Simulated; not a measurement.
# Mg2N4O8, a composed functional: a self-consistent calculation at fixed positions

Program: an electronic-structure code (development build), plane waves with its own PAW datasets. The cell is a known structure type with other elements put in, then strained and with its atoms displaced. It was generated, and needn't be a real material.

## Input

Lengths are in Å, energies in eV and positions fractional. Keys for the starting density, mixing and convergence are left out.

```yaml
crystal:
  lattice:
    - [0.009905, 3.914006, 3.911861]
    - [3.918256, -0.0061, 3.927866]
    - [3.89894, 3.910695, 0.013217]
  atoms:
    - { symbol: Mg, position: [0.021695, 0.024198, 0.987994] }
    - { symbol: Mg, position: [0.233732, 0.254753, 0.265405] }
    - { symbol: "N", position: [0.623674, 0.629072, 0.635419] }
    - { symbol: "N", position: [0.126183, 0.630027, 0.611677] }
    - { symbol: "N", position: [0.660267, 0.627239, 0.117931] }
    - { symbol: "N", position: [0.604578, 0.128198, 0.657099] }
    - { symbol: O, position: [0.436898, 0.36562, 0.337625] }
    - { symbol: O, position: [0.381284, 0.895114, 0.878287] }
    - { symbol: O, position: [0.384638, 0.363123, 0.861279] }
    - { symbol: O, position: [0.87576, 0.398337, 0.869682] }
    - { symbol: O, position: [0.856843, 0.365387, 0.386873] }
    - { symbol: O, position: [0.90098, 0.90593, 0.873537] }
    - { symbol: O, position: [0.366562, 0.855448, 0.404962] }
    - { symbol: O, position: [0.865819, 0.862731, 0.369035] }
kpoints:
  mp_grid: { grid: [4, 4, 4], shift: [0.0, 0.0, 0.5] }
magnetization:
  spin_polarized: false
scf:
  occupations: { method: fermi_dirac }
  lower_state_search: "off"
hamiltonian:
  pseudopotentials: { kind: paw }
  xc: { exchange: { b88: 0.71, rpbe: 0.29 }, correlation: pbe }
basis:
  ecutwfc: 420
```

## Result

- Free energy: -9906.5632 eV per cell, -707.6117 eV per atom (its zero depends on the PAW datasets)
- Energy extrapolated to zero smearing: -9906.5613 eV per cell
- Valence electrons: 88
- k-points at the start of the run: 32
- Spin: not polarised

Electrons near each atom are the smooth valence density's integral over a sphere (radii in Å: Mg 1.40, N 1.02, O 0.95). The spheres may overlap, only waves up to 11 Å⁻¹ are summed, and the values aren't ionic charges.

| Atom | Electrons |
|---|---|
| Mg 1 | 13.00 |
| Mg 2 | 11.38 |
| N 3 | 4.16 |
| N 4 | 4.15 |
| N 5 | 4.16 |
| N 6 | 4.25 |
| O 7 | 5.49 |
| O 8 | 5.61 |
| O 9 | 5.54 |
| O 10 | 5.57 |
| O 11 | 5.57 |
| O 12 | 5.56 |
| O 13 | 5.52 |
| O 14 | 5.51 |

Long-wave Fourier components of the smooth valence density, as its integral over the cell times exp(-iG·r), in electrons:

| h k l | d, Å | Re | Im |
|---|---|---|---|
| 0 1 0 | 4.532 | 3.16 | -4.40 |
| 1 1 1 | 4.522 | 2.20 | 1.09 |
| 1 0 0 | 4.507 | 2.47 | -1.79 |
| 0 0 1 | 4.502 | 2.39 | -0.95 |
| 1 0 1 | 3.915 | 2.45 | -0.65 |
| 1 1 0 | 3.913 | 1.38 | -3.02 |
| 0 1 1 | 3.904 | 1.37 | 0.17 |
| 1 2 1 | 2.774 | 13.6 | 1.29 |
| 0 1 -1 | 2.769 | 13.8 | -3.68 |
| 1 -1 0 | 2.768 | 13.3 | -3.05 |
| 2 1 1 | 2.767 | 14.0 | 2.04 |
| 1 1 2 | 2.761 | 13.9 | -4.09 |
| 1 0 -1 | 2.753 | 12.6 | -0.52 |
| 1 2 0 | 2.365 | 9.91 | 6.98 |

This state isn't known to be the ground state.
